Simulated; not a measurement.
# TeO4, PBE: a self-consistent calculation at fixed positions

Program: an electronic-structure code (development build), plane waves with its own PAW datasets. The cell is a known structure type with other elements put in, then strained and with its atoms displaced. It was generated, and needn't be a real material.

## Input

Lengths are in Å, energies in eV and positions fractional. Keys for the starting density, mixing and convergence are left out.

```yaml
crystal:
  lattice:
    - [-0.020746, 3.353981, 0.044321]
    - [3.476286, -0.020746, 0.121025]
    - [1.535567, 1.59623, -5.380405]
  atoms:
    - { symbol: Te, position: [0.929007, 0.979177, 0.02049] }
    - { symbol: O, position: [0.256734, 0.790371, 0.505889] }
    - { symbol: O, position: [0.76164, 0.188122, 0.487783] }
    - { symbol: O, position: [0.290385, 0.39585, 0.327283] }
    - { symbol: O, position: [0.670388, 0.756393, 0.692095] }
kpoints:
  mp_grid: { grid: [6, 5, 4], shift: [0.0, 0.5, 0.5] }
magnetization:
  spin_polarized: false
scf:
  occupations: { method: fermi_dirac }
  lower_state_search: "off"
hamiltonian:
  pseudopotentials: { kind: paw }
  xc: pbe
basis:
  ecutwfc: 420
```

## Result

- Free energy: -9232.1316 eV per cell, -1846.4263 eV per atom (its zero depends on the PAW datasets)
- Energy extrapolated to zero smearing: -9232.0626 eV per cell
- Valence electrons: 40
- k-points at the start of the run: 60
- Spin: not polarised

Electrons near each atom are the smooth valence density's integral over a sphere (radii in Å: Te 1.40, O 0.95). The spheres may overlap, only waves up to 11 Å⁻¹ are summed, and the values aren't ionic charges.

| Atom | Electrons |
|---|---|
| Te 1 | 13.69 |
| O 2 | 5.24 |
| O 3 | 5.30 |
| O 4 | 5.25 |
| O 5 | 5.30 |

Long-wave Fourier components of the smooth valence density, as its integral over the cell times exp(-iG·r), in electrons:

| h k l | d, Å | Re | Im |
|---|---|---|---|
| 0 0 1 | 5.452 | -2.21 | -1.64 |
| 0 1 0 | 3.375 | 9.38 | 3.31 |
| 0 1 1 | 3.241 | 1.63 | 2.66 |
| 1 0 0 | 3.229 | 5.65 | 3.79 |
| 1 0 1 | 3.181 | 3.47 | 2.66 |
| 0 0 2 | 2.726 | 10.9 | -1.21 |
| 0 1 -1 | 2.603 | 12.9 | -0.97 |
| 1 0 -1 | 2.498 | 13.3 | 5.61 |
| 1 0 2 | 2.432 | 13.5 | 1.42 |
| 1 -1 0 | 2.428 | 6.29 | 7.16 |
| 0 1 2 | 2.426 | 16.2 | -4.32 |
| 1 1 1 | 2.395 | 6.21 | 0.34 |
| 1 1 0 | 2.249 | 7.90 | 5.44 |
| 1 -1 1 | 2.243 | 11.1 | -0.50 |

This state isn't known to be the ground state.
